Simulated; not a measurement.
# RbNbO3, a composed functional: a self-consistent calculation at fixed positions

Program: an electronic-structure code (development build), plane waves with its own PAW datasets. The cell is strained, with displaced atoms. It was generated, and needn't be a real material.

## Input

Lengths are in Å, energies in eV and positions fractional. Keys for the starting density, mixing and convergence are left out.

```yaml
crystal:
  lattice:
    - [-4.07636, 0.001969, 0.018595]
    - [-0.012218, -2.903842, 2.911546]
    - [-0.015088, 2.99073, 2.997796]
  atoms:
    - { symbol: Rb, position: [0.021884, 0.10428, 0.051806] }
    - { symbol: Nb, position: [0.521696, 0.517235, 0.506835], spin: 1.0 }
    - { symbol: O, position: [0.022234, 0.533003, 0.523659] }
    - { symbol: O, position: [0.446722, 0.053424, 0.515659] }
    - { symbol: O, position: [0.512941, 0.587099, 0.090047] }
kpoints:
  mp_grid: { grid: [3, 3, 3], shift: [0, 0, 0] }
magnetization:
  spin_polarized: true
scf:
  occupations: { method: fermi_dirac }
hamiltonian:
  pseudopotentials: { kind: paw }
  xc: { preset: r2scan0, exx: 0.057 }
basis:
  ecutwfc: 500
```

## Result

The hybrid ran on the mesh above. Its free energy and density were then corrected to a 5×5×4 mesh, by adding the change that an r2SCAN run showed between the two meshes.

- Free energy: -9551.6376 eV per cell, -1910.3275 eV per atom (its zero depends on the PAW datasets)
- Valence electrons: 40
- k-points at the start of the run: 14
- Spin: collinear, with every site's spin moment under 0.01 μB

Electrons near each atom are the smooth valence density's integral over a sphere (radii in Å: Rb 1.40, Nb 1.40, O 0.95). The spheres may overlap, only waves up to 11 Å⁻¹ are summed, and the values aren't ionic charges.

| Atom | Electrons |
|---|---|
| Rb 1 | 7.57 |
| Nb 2 | 11.89 |
| O 3 | 5.75 |
| O 4 | 5.74 |
| O 5 | 5.79 |

Long-wave Fourier components of the smooth valence density, as the integral over the cell of the density times exp(-iG·r), in electrons:

| h k l | d, Å | Re | Im |
|---|---|---|---|
| 0 0 1 | 4.234 | -9.27 | -3.10 |
| 0 1 0 | 4.112 | -8.59 | -0.54 |
| 1 0 0 | 4.076 | -7.69 | -1.66 |
| 0 1 1 | 2.954 | 6.88 | 0.07 |
| 1 0 1 | 2.947 | 6.50 | 2.14 |
| 0 1 -1 | 2.946 | 5.91 | -1.08 |
| 1 0 -1 | 2.926 | 5.97 | -0.17 |
| 1 1 0 | 2.903 | 3.89 | -5.42 |
| 1 -1 0 | 2.886 | 5.79 | 0.67 |
| 1 1 1 | 2.402 | 4.92 | -6.97 |
| 1 -1 1 | 2.389 | 8.52 | 2.24 |
| 1 1 -1 | 2.387 | 8.89 | -0.88 |
| 1 -1 -1 | 2.381 | 5.19 | 8.78 |
| 0 0 2 | 2.117 | 13.6 | -6.30 |

This state isn't known to be the ground state.
